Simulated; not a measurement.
# La3In3Al3, PBE: a self-consistent calculation at fixed positions

Program: an electronic-structure code (development build), plane waves with its own PAW datasets. The cell is a known structure type with other elements put in, then strained and with its atoms displaced. It was generated, and needn't be a real material.

## Input

Lengths are in Å, energies in eV and positions fractional. Keys for the starting density, mixing and convergence are left out.

```yaml
crystal:
  lattice:
    - [3.696509, 6.560309, -0.142621]
    - [-3.999231, 6.735086, -0.156926]
    - [0.008837, -0.106838, 4.651651]
  atoms:
    - { symbol: La, position: [0.57111, 0.43777, 0.986482] }
    - { symbol: La, position: [0.440787, 0.005096, 0.999529] }
    - { symbol: La, position: [0.990619, 0.578297, 0.016611] }
    - { symbol: In, position: [0.016976, 0.987121, 0.995414] }
    - { symbol: Al, position: [0.237833, 0.760222, 0.500117] }
    - { symbol: Al, position: [0.754263, 0.032212, 0.517224] }
    - { symbol: Al, position: [0.002376, 0.254084, 0.483724] }
    - { symbol: In, position: [0.320684, 0.349325, 0.502232] }
    - { symbol: In, position: [0.67921, 0.669141, 0.514076] }
kpoints:
  mp_grid: { grid: [3, 3, 4], shift: [0.5, 0.0, 0.0] }
magnetization:
  spin_polarized: false
scf:
  occupations: { method: fermi_dirac, width: 0.0164 }
  lower_state_search: "off"
hamiltonian:
  pseudopotentials: { kind: paw }
  xc: pbe
basis:
  ecutwfc: 420
```

## Result

- Free energy: -37159.2214 eV per cell, -4128.8024 eV per atom (its zero depends on the PAW datasets)
- Energy extrapolated to zero smearing: -37159.2181 eV per cell
- Valence electrons: 81
- k-points at the start of the run: 19
- Spin: not polarised

Electrons near each atom are the smooth valence density's integral over a sphere (radii in Å: La 1.40, In 1.40, Al 1.40). The spheres may overlap, only waves up to 11 Å⁻¹ are summed, and the values aren't ionic charges.

| Atom | Electrons |
|---|---|
| La 1 | 8.21 |
| La 2 | 8.21 |
| La 3 | 8.26 |
| In 4 | 11.54 |
| Al 5 | 1.88 |
| Al 6 | 1.87 |
| Al 7 | 1.88 |
| In 8 | 11.65 |
| In 9 | 11.65 |

Long-wave Fourier components of the smooth valence density, as its integral over the cell times exp(-iG·r), in electrons:

| h k l | d, Å | Re | Im |
|---|---|---|---|
| 0 1 0 | 6.789 | -5.74 | 1.71 |
| 1 1 0 | 6.637 | -5.57 | 0.63 |
| 1 0 0 | 6.527 | -3.33 | -0.14 |
| 0 0 1 | 4.648 | 5.92 | 1.23 |
| 1 2 0 | 3.913 | 19.6 | -7.70 |
| 1 1 -1 | 3.891 | 12.1 | -1.46 |
| 0 1 -1 | 3.881 | 13.5 | 0.72 |
| 1 -1 0 | 3.845 | 19.7 | -8.04 |
| 1 0 -1 | 3.823 | 11.8 | 1.10 |
| 0 1 1 | 3.791 | 12.9 | 0.74 |
| 2 1 0 | 3.762 | 20.2 | 4.27 |
| 1 0 1 | 3.750 | 10.0 | -1.51 |
| 1 1 1 | 3.729 | 13.1 | 0.10 |
| 0 2 0 | 3.394 | 11.1 | 1.07 |

This state isn't known to be the ground state.
